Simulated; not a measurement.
# S2Ag2Cu2, r2SCAN: a self-consistent calculation at fixed positions

Program: an electronic-structure code (development build), plane waves with its own PAW datasets. The cell is a slab in vacuum. It was generated, and needn't be a real material.

## Input

Lengths are in Å, energies in eV and positions fractional. Keys for the starting density, mixing and convergence are left out.

```yaml
crystal:
  lattice:
    - [9.109497, 0.0, 0.0]
    - [0.763549, -3.864789, 0.0]
    - [0.0, 0.0, 19.25574912]
  atoms:
    - { symbol: S, position: [0.743258, 0.096085, 0.45796518], spin: 0.0 }
    - { symbol: S, position: [0.220559, 0.755101, 0.44142661], spin: 0.0 }
    - { symbol: Ag, position: [0.861935, 0.767381, 0.52798685], spin: 0.0 }
    - { symbol: Ag, position: [0.462492, 0.942931, 0.44651492], spin: 0.0 }
    - { symbol: Cu, position: [0.625417, 0.218042, 0.55857339], spin: 1.0 }
    - { symbol: Cu, position: [0.183592, 0.280805, 0.49745981], spin: 1.0 }
kpoints:
  mp_grid: { grid: [2, 5, 1], shift: [0.5, 0.0, 0.0] }
magnetization:
  spin_polarized: true
scf:
  occupations: { method: fermi_dirac }
hamiltonian:
  pseudopotentials: { kind: paw }
  xc: r2scan
efield:
  axis: 3
  dipole_correction: true
basis:
  ecutwfc: 500
```

## Result

- Free energy: -30277.2201 eV per cell, -5046.2034 eV per atom (its zero depends on the PAW datasets)
- Energy extrapolated to zero smearing: -30277.1895 eV per cell
- Valence electrons: 88
- k-points at the start of the run: 5
- Spin: collinear, with every site's spin moment under 0.01 μB

Electrons near each atom are the smooth valence density's integral over a sphere (radii in Å: S 1.32, Ag 1.40, Cu 1.40). The spheres may overlap, only waves up to 11 Å⁻¹ are summed, and the values aren't ionic charges.

| Atom | Electrons |
|---|---|
| S 1 | 5.59 |
| S 2 | 5.28 |
| Ag 3 | 18.28 |
| Ag 4 | 17.90 |
| Cu 5 | 18.25 |
| Cu 6 | 18.38 |

Long-wave Fourier components of the smooth valence density, as its integral over the cell times exp(-iG·r), in electrons:

| h k l | d, Å | Re | Im |
|---|---|---|---|
| 0 0 1 | 19.256 | -83.8 | -0.20 |
| 0 0 2 | 9.628 | 72.3 | -0.03 |
| 1 0 0 | 8.937 | -10.5 | 5.80 |
| 1 0 1 | 8.106 | -0.28 | -2.41 |
| 1 0 -1 | 8.106 | 18.0 | -7.73 |
| 1 0 2 | 6.550 | 12.5 | -2.08 |
| 1 0 -2 | 6.550 | -21.1 | 8.02 |
| 0 0 3 | 6.419 | -55.7 | 0.90 |
| 1 0 3 | 5.213 | -24.1 | 7.20 |
| 1 0 -3 | 5.213 | 19.7 | -6.71 |
| 0 0 4 | 4.814 | 37.2 | -2.28 |
| 2 0 0 | 4.468 | -8.24 | -8.39 |
| 2 0 1 | 4.353 | 13.1 | 5.33 |
| 2 0 -1 | 4.353 | 3.67 | 10.3 |

This state isn't known to be the ground state.
